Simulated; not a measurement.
# TaCuN2, r2SCANh: a self-consistent calculation at fixed positions

Program: an electronic-structure code (development build), plane waves with its own PAW datasets. The cell matches entry 4030363 of the Crystallography Open Database, at 1.001 times its volume per atom.

## Input

Lengths are in Å, energies in eV and positions fractional. Keys for the starting density, mixing and convergence are left out.

```yaml
crystal:
  lattice:
    - [3.136584, 0.0, 0.0]
    - [-1.568292, 2.716366, 0.0]
    - [0.0, -1.810907, 5.813752]
  atoms:
    - { symbol: Ta, position: [0.5, 0.0, 0.5] }
    - { symbol: Cu, position: [0.0, 0.0, 0.0], spin: 1.0 }
    - { symbol: "N", position: [0.119, 0.238, 0.357] }
    - { symbol: "N", position: [0.881, 0.762, 0.643] }
kpoints:
  mp_grid: { grid: [4, 4, 2], shift: [0, 0, 0] }
magnetization:
  spin_polarized: true
scf:
  occupations: { method: fermi_dirac }
hamiltonian:
  pseudopotentials: { kind: paw }
  xc: r2scanh
basis:
  ecutwfc: 500
```

## Result

The hybrid ran on the mesh above. Its free energy and density were then corrected to a 7×7×3 mesh, by adding the change that an r2SCAN run showed between the two meshes.

- Free energy: -17343.6508 eV per cell, -4335.9127 eV per atom (its zero depends on the PAW datasets)
- Valence electrons: 42
- k-points at the start of the run: 14
- Spin: collinear, with every site's spin moment under 0.01 μB

Electrons near each atom are the smooth valence density's integral over a sphere (radii in Å: Ta 1.40, Cu 1.40, N 1.02). The spheres may overlap, only waves up to 11 Å⁻¹ are summed, and the values aren't ionic charges.

| Atom | Electrons |
|---|---|
| Ta 1 | 12.16 |
| Cu 2 | 18.37 |
| N 3 | 5.26 |
| N 4 | 5.26 |

Long-wave Fourier components of the smooth valence density, as its integral over the cell times exp(-iG·r), in electrons:

| h k l | d, Å | Re | Im |
|---|---|---|---|
| 0 0 1 | 5.814 | 1.34 | 0.00 |
| 0 0 2 | 2.907 | 19.1 | 0.00 |
| 0 1 -1 | 2.684 | 12.9 | 0.00 |
| 1 0 0 | 2.684 | 12.9 | 0.00 |
| 1 -1 0 | 2.684 | 12.9 | 0.00 |
| 1 0 -1 | 2.594 | 19.4 | 0.00 |
| 1 -1 1 | 2.594 | 19.4 | 0.00 |
| 0 1 0 | 2.594 | 19.4 | 0.00 |
| 0 1 -2 | 2.306 | 11.9 | 0.00 |
| 1 0 1 | 2.306 | 11.9 | 0.00 |
| 1 -1 -1 | 2.306 | 11.9 | 0.00 |
| 1 0 -2 | 2.143 | 4.08 | 0.00 |
| 1 -1 2 | 2.143 | 4.08 | 0.00 |
| 0 1 1 | 2.143 | 4.08 | 0.00 |

This state isn't known to be the ground state.
